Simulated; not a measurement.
# Mo2Lu2B2, PBE: a self-consistent calculation at fixed positions

Program: an electronic-structure code (development build), plane waves with its own PAW datasets. The cell is a known structure type with other elements put in, at an estimated volume. It was generated, and needn't be a real material.

## Input

Lengths are in Å, energies in eV and positions fractional. Keys for the starting density, mixing and convergence are left out.

```yaml
crystal:
  lattice:
    - [3.476108, 0.0, 0.0]
    - [1.738054, -7.549102, 0.0]
    - [0.0, 0.0, -3.367968]
  atoms:
    - { symbol: Mo, position: [0.91002, 0.17996, 0.75] }
    - { symbol: Mo, position: [0.08998, 0.82004, 0.25] }
    - { symbol: Lu, position: [0.30058, 0.39884, 0.25] }
    - { symbol: Lu, position: [0.69942, 0.60116, 0.75] }
    - { symbol: B, position: [0.4645, 0.071, 0.25] }
    - { symbol: B, position: [0.5355, 0.929, 0.75] }
kpoints:
  mp_grid: { grid: [5, 3, 5], shift: [0.0, 0.0, 0.5] }
magnetization:
  spin_polarized: false
scf:
  occupations: { method: fermi_dirac, width: 0.0298 }
  lower_state_search: "off"
hamiltonian:
  pseudopotentials: { kind: paw }
  xc: pbe
basis:
  ecutwfc: 420
```

## Result

- Free energy: -39687.2077 eV per cell, -6614.5346 eV per atom (its zero depends on the PAW datasets)
- Energy extrapolated to zero smearing: -39687.2040 eV per cell
- Valence electrons: 84
- k-points at the start of the run: 24
- Spin: not polarised

Electrons near each atom are the smooth valence density's integral over a sphere (radii in Å: Mo 1.40, Lu 1.40, B 1.15). The spheres may overlap, only waves up to 11 Å⁻¹ are summed, and the values aren't ionic charges.

| Atom | Electrons |
|---|---|
| Mo 1 | 12.56 |
| Mo 2 | 12.56 |
| Lu 3 | 23.39 |
| Lu 4 | 23.39 |
| B 5 | 2.77 |
| B 6 | 2.77 |

Long-wave Fourier components of the smooth valence density, as its integral over the cell times exp(-iG·r), in electrons:

| h k l | d, Å | Re | Im |
|---|---|---|---|
| 0 1 0 | 7.549 | -22.0 | 0.00 |
| 0 2 0 | 3.775 | 1.48 | 0.00 |
| 0 1 1 | 3.076 | -7.69 | 0.00 |
| 0 1 -1 | 3.076 | 7.69 | 0.00 |
| 1 2 0 | 2.860 | 23.4 | 0.00 |
| 1 -1 0 | 2.860 | 23.4 | 0.00 |
| 0 3 0 | 2.516 | -1.24 | 0.00 |
| 0 2 1 | 2.513 | 37.2 | 0.00 |
| 0 2 -1 | 2.513 | -37.2 | 0.00 |
| 1 0 1 | 2.388 | -34.6 | 0.00 |
| 1 0 -1 | 2.388 | 34.6 | 0.00 |
| 1 1 1 | 2.388 | 34.6 | 0.00 |
| 1 1 -1 | 2.388 | -34.6 | 0.00 |
| 1 3 0 | 2.280 | -39.0 | 0.00 |

This state isn't known to be the ground state.
